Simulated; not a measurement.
# Li2Na2Rb2, revPBE: a self-consistent calculation at fixed positions

Program: an electronic-structure code (development build), plane waves with its own PAW datasets. The cell is a known structure type with other elements put in, at an estimated volume. It was generated, and needn't be a real material.

## Input

Lengths are in Å, energies in eV and positions fractional. Keys for the starting density, mixing and convergence are left out.

```yaml
crystal:
  lattice:
    - [4.470937, 0.0, 0.0]
    - [0.0, 4.470937, 0.0]
    - [0.0, 0.0, 7.331973]
  atoms:
    - { symbol: Li, position: [0.0, 0.0, 0.0] }
    - { symbol: Li, position: [0.5, 0.5, 0.0] }
    - { symbol: Na, position: [0.0, 0.5, 0.1798] }
    - { symbol: Na, position: [0.5, 0.0, 0.8202] }
    - { symbol: Rb, position: [0.0, 0.5, 0.6576] }
    - { symbol: Rb, position: [0.5, 0.0, 0.3424] }
kpoints:
  mp_grid: { grid: [4, 4, 3], shift: [0.5, 0.5, 0.5] }
magnetization:
  spin_polarized: false
scf:
  occupations: { method: fermi_dirac }
  lower_state_search: "off"
hamiltonian:
  pseudopotentials: { kind: paw }
  xc: revpbe
basis:
  ecutwfc: 420
```

## Result

- Free energy: -9927.1719 eV per cell, -1654.5286 eV per atom (its zero depends on the PAW datasets)
- Energy extrapolated to zero smearing: -9927.1177 eV per cell
- Valence electrons: 42
- k-points at the start of the run: 6
- Spin: not polarised

Electrons near each atom are the smooth valence density's integral over a sphere (radii in Å: Li 1.40, Na 1.40, Rb 1.40). The spheres may overlap, only waves up to 11 Å⁻¹ are summed, and the values aren't ionic charges.

| Atom | Electrons |
|---|---|
| Li 1 | 2.71 |
| Li 2 | 2.71 |
| Na 3 | 8.49 |
| Na 4 | 8.49 |
| Rb 5 | 7.53 |
| Rb 6 | 7.53 |

Long-wave Fourier components of the smooth valence density, as its integral over the cell times exp(-iG·r), in electrons:

| h k l | d, Å | Re | Im |
|---|---|---|---|
| 0 0 1 | 7.332 | 4.29 | 0.00 |
| 0 1 1 | 3.817 | 0.00 | 4.17 |
| 0 1 -1 | 3.817 | 0.00 | -4.17 |
| 1 0 1 | 3.817 | 0.00 | -4.17 |
| 1 0 -1 | 3.817 | 0.00 | 4.17 |
| 0 0 2 | 3.666 | -9.01 | 0.00 |
| 1 1 0 | 3.161 | -18.7 | 0.00 |
| 1 -1 0 | 3.161 | -18.7 | 0.00 |
| 1 1 1 | 2.903 | 2.32 | 0.00 |
| 1 1 -1 | 2.903 | 2.32 | 0.00 |
| 1 -1 1 | 2.903 | 2.32 | 0.00 |
| 1 -1 -1 | 2.903 | 2.32 | 0.00 |
| 0 1 2 | 2.835 | 0.00 | 17.0 |
| 0 1 -2 | 2.835 | 0.00 | -17.0 |

This state isn't known to be the ground state.
